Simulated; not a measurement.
# Sb4Zr4Cl4, PBE with spin-orbit coupling: a self-consistent calculation at fixed positions

Program: an electronic-structure code (development build), plane waves with its own PAW datasets. The cell is a known structure type with other elements put in, at an estimated volume. It was generated, and needn't be a real material.

## Input

Lengths are in Å, energies in eV and positions fractional. Keys for the starting density, mixing and convergence are left out.

```yaml
crystal:
  lattice:
    - [17.271487, 0.0, 0.0]
    - [0.0, 3.947685, 0.0]
    - [0.0, 0.0, 3.960385]
  atoms:
    - { symbol: Sb, position: [0.50068, 0.75, 0.2341] }
    - { symbol: Sb, position: [0.99932, 0.25, 0.7341] }
    - { symbol: Sb, position: [0.00068, 0.75, 0.2659] }
    - { symbol: Sb, position: [0.49932, 0.25, 0.7659] }
    - { symbol: Zr, position: [0.36143, 0.25, 0.2639] }
    - { symbol: Zr, position: [0.13857, 0.75, 0.7639] }
    - { symbol: Zr, position: [0.86143, 0.25, 0.2361] }
    - { symbol: Zr, position: [0.63857, 0.75, 0.7361] }
    - { symbol: Cl, position: [0.18658, 0.25, 0.2639] }
    - { symbol: Cl, position: [0.31342, 0.75, 0.7639] }
    - { symbol: Cl, position: [0.68658, 0.25, 0.2361] }
    - { symbol: Cl, position: [0.81342, 0.75, 0.7361] }
kpoints:
  mp_grid: { grid: [1, 5, 5], shift: [0.5, 0.5, 0.5] }
magnetization:
  noncollinear: true
  spin_orbit: true
scf:
  occupations: { method: fermi_dirac }
hamiltonian:
  pseudopotentials: { kind: paw_fr }
  xc: pbe
basis:
  ecutwfc: 420
```

## Result

- Free energy: -47008.0308 eV per cell, -3917.3359 eV per atom (its zero depends on the PAW datasets)
- Energy extrapolated to zero smearing: -47007.7990 eV per cell
- Valence electrons: 136
- k-points at the start of the run: 9
- Spin: spinor wavefunctions, with every site's spin moment under 0.01 μB

Electrons near each atom are the smooth valence density's integral over a sphere (radii in Å: Sb 1.40, Zr 1.40, Cl 1.28). The spheres may overlap, only waves up to 11 Å⁻¹ are summed, and the values aren't ionic charges.

| Atom | Electrons |
|---|---|
| Sb 1 | 13.39 |
| Sb 2 | 13.39 |
| Sb 3 | 13.39 |
| Sb 4 | 13.39 |
| Zr 5 | 9.92 |
| Zr 6 | 9.92 |
| Zr 7 | 9.92 |
| Zr 8 | 9.92 |
| Cl 9 | 6.22 |
| Cl 10 | 6.22 |
| Cl 11 | 6.22 |
| Cl 12 | 6.22 |

Long-wave Fourier components of the smooth valence density, as its integral over the cell times exp(-iG·r), in electrons:

| h k l | d, Å | Re | Im |
|---|---|---|---|
| 2 0 0 | 8.636 | 30.4 | 0.00 |
| 4 0 0 | 4.318 | 13.7 | 0.00 |
| 1 0 1 | 3.860 | -3.13 | 0.00 |
| 1 0 -1 | 3.860 | -3.13 | 0.00 |
| 2 0 1 | 3.600 | 15.4 | 0.00 |
| 2 0 -1 | 3.600 | -15.4 | 0.00 |
| 2 1 0 | 3.590 | 16.1 | 0.00 |
| 2 -1 0 | 3.590 | -16.1 | 0.00 |
| 3 0 1 | 3.263 | -4.44 | 0.00 |
| 3 0 -1 | 3.263 | -4.44 | 0.00 |
| 4 0 1 | 2.919 | 5.52 | 0.00 |
| 4 0 -1 | 2.919 | -5.52 | 0.00 |
| 4 1 0 | 2.913 | 6.71 | 0.00 |
| 4 -1 0 | 2.913 | -6.71 | 0.00 |

This state isn't known to be the ground state.
